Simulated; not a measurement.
# H4Cl4O6Mo2Nb5Pd4P4, PBE: a self-consistent calculation at fixed positions

Program: an electronic-structure code (development build), plane waves with its own PAW datasets. The cell is a stack of two films. It was generated, and needn't be a real material.

## Input

Lengths are in Å, energies in eV and positions fractional. Keys for the starting density, mixing and convergence are left out.

```yaml
crystal:
  lattice:
    - [8.874432, 0.031226, -0.013977]
    - [0.197279, -7.274618, -0.017276]
    - [-0.011348, 0.016713, 7.206411]
  atoms:
    - { symbol: H, position: [0.853084, 0.820627, 0.088051] }
    - { symbol: H, position: [0.12528, 0.327256, 0.02648] }
    - { symbol: H, position: [0.4928, 0.833677, 0.534596] }
    - { symbol: H, position: [0.342336, 0.315205, 0.146734] }
    - { symbol: Cl, position: [0.960083, 0.961439, 0.195115] }
    - { symbol: Cl, position: [0.87284, 0.480824, 0.466474] }
    - { symbol: Cl, position: [0.38971, 0.998134, 0.45418] }
    - { symbol: Cl, position: [0.445176, 0.485557, 0.225944] }
    - { symbol: O, position: [0.672075, 0.998638, 0.351836] }
    - { symbol: O, position: [0.171479, 0.483554, 0.346069] }
    - { symbol: O, position: [0.724406, 0.271065, 0.059333] }
    - { symbol: O, position: [0.250395, 0.761646, 0.068157] }
    - { symbol: O, position: [0.736091, 0.732124, 0.054332] }
    - { symbol: O, position: [0.230382, 0.209416, 0.068483] }
    - { symbol: Mo, position: [0.738062, 0.021996, 0.09687] }
    - { symbol: Mo, position: [0.252996, 0.527456, 0.034723] }
    - { symbol: Nb, position: [0.334588, 0.849092, 0.900485] }
    - { symbol: Nb, position: [0.339583, 0.622175, 0.623072] }
    - { symbol: Nb, position: [0.690712, 0.841398, 0.746343] }
    - { symbol: Nb, position: [0.428339, 0.218571, 0.765574] }
    - { symbol: Nb, position: [0.108958, 0.974676, 0.653305] }
    - { symbol: Pd, position: [0.704338, 0.442206, 0.660337] }
    - { symbol: Pd, position: [0.835927, 0.155699, 0.851699] }
    - { symbol: Pd, position: [0.0786, 0.412854, 0.729483] }
    - { symbol: Pd, position: [0.833026, 0.558713, 0.95004] }
    - { symbol: P, position: [0.172133, 0.159843, 0.921546] }
    - { symbol: P, position: [0.069098, 0.707062, 0.799949] }
    - { symbol: P, position: [0.528297, 0.577046, 0.893939] }
    - { symbol: P, position: [0.721237, 0.119942, 0.57182] }
kpoints:
  mp_grid: { grid: [2, 3, 3], shift: [0.0, 0.5, 0.5] }
magnetization:
  spin_polarized: false
scf:
  occupations: { method: gaussian, width: 0.2238 }
  lower_state_search: "off"
hamiltonian:
  pseudopotentials: { kind: paw }
  xc: pbe
basis:
  ecutwfc: 420
```

## Result

- Free energy: -71346.6019 eV per cell, -2460.2277 eV per atom (its zero depends on the PAW datasets)
- Energy extrapolated to zero smearing: -71346.3841 eV per cell
- Valence electrons: 253
- k-points at the start of the run: 10
- Spin: not polarised

Electrons near each atom are the smooth valence density's integral over a sphere (radii in Å: H 0.66, Cl 1.28, O 0.95, Mo 1.40, Nb 1.40, Pd 1.40, P 1.39). The spheres may overlap, only waves up to 11 Å⁻¹ are summed, and the values aren't ionic charges.

| Atom | Electrons |
|---|---|
| H 1 | 0.77 |
| H 2 | 0.80 |
| H 3 | 0.62 |
| H 4 | 0.60 |
| Cl 5 | 6.48 |
| Cl 6 | 6.38 |
| Cl 7 | 6.23 |
| Cl 8 | 6.40 |
| O 9 | 5.64 |
| O 10 | 5.37 |
| O 11 | 5.69 |
| O 12 | 6.29 |
| O 13 | 5.91 |
| O 14 | 6.33 |
| Mo 15 | 13.74 |
| Mo 16 | 13.61 |
| Nb 17 | 12.95 |
| Nb 18 | 11.21 |
| Nb 19 | 11.27 |
| Nb 20 | 11.09 |
| Nb 21 | 11.40 |
| Pd 22 | 17.72 |
| Pd 23 | 17.91 |
| Pd 24 | 17.46 |
| Pd 25 | 18.05 |
| P 26 | 8.24 |
| P 27 | 5.09 |
| P 28 | 4.74 |
| P 29 | 5.01 |

Long-wave Fourier components of the smooth valence density, as its integral over the cell times exp(-iG·r), in electrons:

| h k l | d, Å | Re | Im |
|---|---|---|---|
| 1 0 0 | 8.872 | 7.77 | 14.2 |
| 0 1 0 | 7.275 | -17.0 | -4.91 |
| 0 0 1 | 7.206 | 43.4 | 62.1 |
| 1 1 0 | 5.692 | 5.96 | 3.19 |
| 1 0 -1 | 5.602 | 14.0 | -0.20 |
| 1 0 1 | 5.585 | 3.46 | 15.1 |
| 1 -1 0 | 5.562 | -18.3 | 22.0 |
| 0 1 -1 | 5.132 | -7.64 | 17.0 |
| 0 1 1 | 5.108 | 9.49 | -8.98 |
| 1 1 -1 | 4.479 | -26.7 | 6.68 |
| 1 1 1 | 4.455 | 27.2 | 8.26 |
| 2 0 0 | 4.436 | -63.1 | 9.15 |
| 1 -1 1 | 4.407 | 14.0 | -0.18 |
| 1 -1 -1 | 4.399 | -5.95 | 21.5 |

This state isn't known to be the ground state.
